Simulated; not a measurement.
# Re2O6, r2SCAN: a self-consistent calculation at fixed positions

Program: an electronic-structure code (development build), plane waves with its own PAW datasets. The cell is strained, with displaced atoms. It was generated, and needn't be a real material.

## Input

Lengths are in Å, energies in eV and positions fractional. Keys for the starting density, mixing and convergence are left out.

```yaml
crystal:
  lattice:
    - [2.418238, 4.18785, 0.004953]
    - [-2.417541, 4.187448, 0.005303]
    - [-0.000324, 0.005472, 4.477151]
  atoms:
    - { symbol: Re, position: [0.314686, 0.34414, 0.238926] }
    - { symbol: Re, position: [0.691238, 0.626627, 0.804865] }
    - { symbol: O, position: [0.293377, 0.687096, 0.945332] }
    - { symbol: O, position: [0.335856, 0.995467, 0.50234] }
    - { symbol: O, position: [0.015229, 0.290384, 0.984435] }
    - { symbol: O, position: [0.655415, 0.328083, 0.505596] }
    - { symbol: O, position: [0.682114, 0.986991, 0.973956] }
    - { symbol: O, position: [0.988528, 0.703244, 0.540627] }
kpoints:
  mp_grid: { grid: [4, 4, 4], shift: [0.5, 0.5, 0.0] }
magnetization:
  spin_polarized: false
scf:
  occupations: { method: gaussian, width: 0.139 }
  lower_state_search: "off"
hamiltonian:
  pseudopotentials: { kind: paw }
  xc: r2scan
basis:
  ecutwfc: 500
```

## Result

- Free energy: -25166.1708 eV per cell, -3145.7714 eV per atom (its zero depends on the PAW datasets)
- Energy extrapolated to zero smearing: -25166.1409 eV per cell
- Valence electrons: 66
- k-points at the start of the run: 32
- Spin: not polarised

Electrons near each atom are the smooth valence density's integral over a sphere (radii in Å: Re 1.40, O 0.95). The spheres may overlap, only waves up to 11 Å⁻¹ are summed, and the values aren't ionic charges.

| Atom | Electrons |
|---|---|
| Re 1 | 13.65 |
| Re 2 | 14.36 |
| O 3 | 5.67 |
| O 4 | 5.56 |
| O 5 | 5.81 |
| O 6 | 5.62 |
| O 7 | 5.67 |
| O 8 | 5.56 |

Long-wave Fourier components of the smooth valence density, as the integral over the cell of the density times exp(-iG·r), in electrons:

| h k l | d, Å | Re | Im |
|---|---|---|---|
| 0 0 1 | 4.477 | 4.01 | 4.06 |
| 1 0 0 | 4.188 | -6.63 | -0.43 |
| 1 1 0 | 4.188 | -8.29 | 0.47 |
| 0 1 0 | 4.188 | -9.87 | -0.49 |
| 1 1 1 | 3.062 | 10.6 | -0.51 |
| 0 1 1 | 3.060 | -15.8 | 0.00 |
| 1 0 1 | 3.060 | -13.2 | 2.60 |
| 1 0 -1 | 3.057 | 14.6 | 0.23 |
| 0 1 -1 | 3.056 | 12.4 | 2.29 |
| 1 1 -1 | 3.055 | -13.9 | -4.38 |
| 2 1 0 | 2.418 | 2.07 | 0.02 |
| 1 -1 0 | 2.418 | 2.50 | -1.83 |
| 1 2 0 | 2.418 | -1.01 | 1.48 |
| 0 0 2 | 2.239 | 9.43 | 4.75 |

This state isn't known to be the ground state.
